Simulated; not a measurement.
# Ag4P4Eu4, r2SCAN: a self-consistent calculation at fixed positions

Program: an electronic-structure code (development build), plane waves with its own PAW datasets. The cell is strained, with displaced atoms. It was generated, and needn't be a real material.

## Input

Lengths are in Å, energies in eV and positions fractional. Keys for the starting density, mixing and convergence are left out.

```yaml
crystal:
  lattice:
    - [6.481366, 3.722156, 0.103341]
    - [-2.289475, 3.945626, 0.000373]
    - [2.190326, 3.889172, 8.252134]
  atoms:
    - { symbol: Ag, position: [0.288882, 0.621598, 0.761173] }
    - { symbol: Ag, position: [0.765493, 0.088917, 0.771465] }
    - { symbol: Ag, position: [0.186129, 0.89456, 0.269449] }
    - { symbol: Ag, position: [0.739101, 0.37872, 0.242827] }
    - { symbol: P, position: [0.049031, 0.385457, 0.255723] }
    - { symbol: P, position: [0.51504, 0.83386, 0.255388] }
    - { symbol: P, position: [0.439423, 0.136932, 0.7671] }
    - { symbol: P, position: [0.951742, 0.612722, 0.761175] }
    - { symbol: Eu, position: [0.965283, 0.002122, 0.022863] }
    - { symbol: Eu, position: [0.508196, 0.506708, 0.970947] }
    - { symbol: Eu, position: [0.274199, 0.270602, 0.474634] }
    - { symbol: Eu, position: [0.750133, 0.760556, 0.495113] }
kpoints:
  mp_grid: { grid: [3, 4, 3], shift: [0.0, 0.0, 0.5] }
magnetization:
  spin_polarized: false
scf:
  occupations: { method: fermi_dirac }
  lower_state_search: standard
hamiltonian:
  pseudopotentials: { kind: paw }
  xc: r2scan
basis:
  ecutwfc: 500
```

## Result

- Free energy: -68552.4495 eV per cell, -5712.7041 eV per atom (its zero depends on the PAW datasets)
- Energy extrapolated to zero smearing: -68552.1211 eV per cell
- Valence electrons: 164
- k-points at the start of the run: 19
- Spin: not polarised

Electrons near each atom are the smooth valence density's integral over a sphere (radii in Å: Ag 1.40, P 1.39, Eu 1.40). The spheres may overlap, only waves up to 11 Å⁻¹ are summed, and the values aren't ionic charges.

| Atom | Electrons |
|---|---|
| Ag 1 | 18.21 |
| Ag 2 | 18.22 |
| Ag 3 | 18.29 |
| Ag 4 | 18.24 |
| P 5 | 4.62 |
| P 6 | 4.51 |
| P 7 | 4.55 |
| P 8 | 4.45 |
| Eu 9 | 14.70 |
| Eu 10 | 14.72 |
| Eu 11 | 14.69 |
| Eu 12 | 14.69 |

Long-wave Fourier components of the smooth valence density, as its integral over the cell times exp(-iG·r), in electrons:

| h k l | d, Å | Re | Im |
|---|---|---|---|
| 0 0 1 | 8.198 | 2.57 | -2.40 |
| 1 0 1 | 6.870 | -0.14 | -4.76 |
| 1 0 0 | 6.731 | 0.45 | 4.73 |
| 1 0 2 | 4.470 | 2.42 | -4.07 |
| 0 1 1 | 4.395 | -4.58 | -4.52 |
| 0 1 0 | 4.394 | 1.01 | 2.14 |
| 1 0 -1 | 4.355 | 1.45 | 17.1 |
| 0 0 2 | 4.099 | -24.6 | 15.4 |
| 1 -1 0 | 3.901 | 14.3 | 3.46 |
| 1 1 1 | 3.886 | 4.97 | -0.39 |
| 2 0 1 | 3.736 | 15.6 | 2.06 |
| 1 -1 1 | 3.542 | -41.5 | 3.08 |
| 1 1 2 | 3.531 | -37.9 | 5.44 |
| 1 -1 -1 | 3.504 | 37.7 | 7.06 |

This state isn't known to be the ground state.
